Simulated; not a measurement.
# PbTiO3, r2SCAN with spin-orbit coupling: a self-consistent calculation at fixed positions

Program: an electronic-structure code (development build), plane waves with its own PAW datasets. The cell is strained, with displaced atoms. It was generated, and needn't be a real material.

## Input

Lengths are in Å, energies in eV and positions fractional. Keys for the starting density, mixing and convergence are left out.

```yaml
crystal:
  lattice:
    - [3.788485, 0.003464, -0.034051]
    - [0.003464, 3.790232, -0.001114]
    - [-0.036464, -0.001193, 4.039519]
  atoms:
    - { symbol: Pb, position: [0.000269, 0.052303, 0.991192] }
    - { symbol: Ti, position: [0.480606, 0.569662, 0.528316], spin: 1, spin_axis: [-0.00903, -0.0003, 0.99996] }
    - { symbol: O, position: [0.487786, 0.523338, 0.110167] }
    - { symbol: O, position: [0.459717, 0.011031, 0.629255] }
    - { symbol: O, position: [0.973601, 0.51479, 0.611233] }
kpoints:
  mp_grid: { grid: [5, 5, 5], shift: [0.0, 0.5, 0.0] }
magnetization:
  noncollinear: true
  spin_orbit: true
scf:
  occupations: { method: fermi_dirac }
hamiltonian:
  pseudopotentials: { kind: paw_fr }
  xc: r2scan
basis:
  ecutwfc: 500
```

## Result

- Free energy: -16100.6719 eV per cell, -3220.1344 eV per atom (its zero depends on the PAW datasets)
- Energy extrapolated to zero smearing: -16100.6719 eV per cell
- Valence electrons: 44
- k-points at the start of the run: 125
- Spin: spinor wavefunctions, with every site's spin moment under 0.01 μB

Electrons near each atom are the smooth valence density's integral over a sphere (radii in Å: Pb 1.40, Ti 1.40, O 0.95). The spheres may overlap, only waves up to 11 Å⁻¹ are summed, and the values aren't ionic charges.

| Atom | Electrons |
|---|---|
| Pb 1 | 11.97 |
| Ti 2 | 12.85 |
| O 3 | 5.82 |
| O 4 | 5.86 |
| O 5 | 5.81 |

Long-wave Fourier components of the smooth valence density, as the integral over the cell of the density times exp(-iG·r), in electrons:

| h k l | d, Å | Re | Im |
|---|---|---|---|
| 0 0 1 | 4.039 | -2.60 | 5.75 |
| 0 1 0 | 3.790 | -3.98 | 1.52 |
| 1 0 0 | 3.788 | -4.15 | -1.83 |
| 1 0 -1 | 2.788 | 9.59 | -0.84 |
| 0 1 -1 | 2.765 | 9.64 | -6.93 |
| 0 1 1 | 2.763 | 9.49 | -2.31 |
| 1 0 1 | 2.739 | 9.92 | 2.33 |
| 1 1 0 | 2.682 | 8.38 | -5.56 |
| 1 -1 0 | 2.677 | 7.84 | 4.14 |
| 1 1 -1 | 2.248 | 6.71 | 6.46 |
| 1 -1 -1 | 2.244 | 6.65 | 6.69 |
| 1 1 1 | 2.221 | 8.37 | -5.37 |
| 1 -1 1 | 2.219 | 9.08 | -4.93 |
| 0 0 2 | 2.019 | 9.79 | -10.5 |

This state isn't known to be the ground state.
